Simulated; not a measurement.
# H4K2N2, PBE: a self-consistent calculation at fixed positions

Program: an electronic-structure code (development build), plane waves with its own PAW datasets. The cell matches entry 1537494 of the Crystallography Open Database, at 0.981 times its volume per atom.

## Input

Lengths are in Å, energies in eV and positions fractional. Keys for the starting density, mixing and convergence are left out.

```yaml
crystal:
  lattice:
    - [4.557009, 0.0, 0.0]
    - [0.0, 3.87932, 0.0]
    - [-0.624894, 0.0, 6.152002]
  atoms:
    - { symbol: H, position: [0.29, 0.04, 0.88] }
    - { symbol: H, position: [0.71, 0.54, 0.12] }
    - { symbol: H, position: [0.71, 0.96, 0.12] }
    - { symbol: H, position: [0.29, 0.46, 0.88] }
    - { symbol: K, position: [0.228, 0.25, 0.295] }
    - { symbol: K, position: [0.772, 0.75, 0.705] }
    - { symbol: "N", position: [0.289, 0.25, 0.778] }
    - { symbol: "N", position: [0.711, 0.75, 0.222] }
kpoints:
  mp_grid: { grid: [4, 5, 3], shift: [0.0, 0.5, 0.5] }
magnetization:
  spin_polarized: false
scf:
  occupations: { method: fermi_dirac }
  lower_state_search: "off"
hamiltonian:
  pseudopotentials: { kind: paw }
  xc: pbe
basis:
  ecutwfc: 420
```

## Result

- Free energy: -3909.7107 eV per cell, -488.7138 eV per atom (its zero depends on the PAW datasets)
- Energy extrapolated to zero smearing: -3909.7107 eV per cell
- Valence electrons: 32
- k-points at the start of the run: 21
- Spin: not polarised

Electrons near each atom are the smooth valence density's integral over a sphere (radii in Å: H 0.66, K 1.40, N 1.02). The spheres may overlap, only waves up to 11 Å⁻¹ are summed, and the values aren't ionic charges.

| Atom | Electrons |
|---|---|
| H 1 | 0.96 |
| H 2 | 0.96 |
| H 3 | 0.96 |
| H 4 | 0.96 |
| K 5 | 7.84 |
| K 6 | 7.84 |
| N 7 | 5.16 |
| N 8 | 5.16 |

Long-wave Fourier components of the smooth valence density, as its integral over the cell times exp(-iG·r), in electrons:

| h k l | d, Å | Re | Im |
|---|---|---|---|
| 0 0 1 | 6.152 | -0.11 | 0.00 |
| 1 0 0 | 4.534 | -1.06 | 0.00 |
| 1 0 -1 | 3.840 | 0.53 | 0.00 |
| 1 0 1 | 3.485 | -2.95 | 0.00 |
| 0 1 1 | 3.281 | -2.30 | 0.00 |
| 0 1 -1 | 3.281 | 2.30 | 0.00 |
| 0 0 2 | 3.076 | -15.5 | 0.00 |
| 1 1 0 | 2.947 | -17.3 | 0.00 |
| 1 -1 0 | 2.947 | 17.3 | 0.00 |
| 1 1 -1 | 2.729 | 3.99 | 0.00 |
| 1 -1 -1 | 2.729 | -3.99 | 0.00 |
| 1 0 -2 | 2.674 | -8.47 | 0.00 |
| 1 1 1 | 2.593 | -1.64 | 0.00 |
| 1 -1 1 | 2.593 | 1.64 | 0.00 |

This state isn't known to be the ground state.
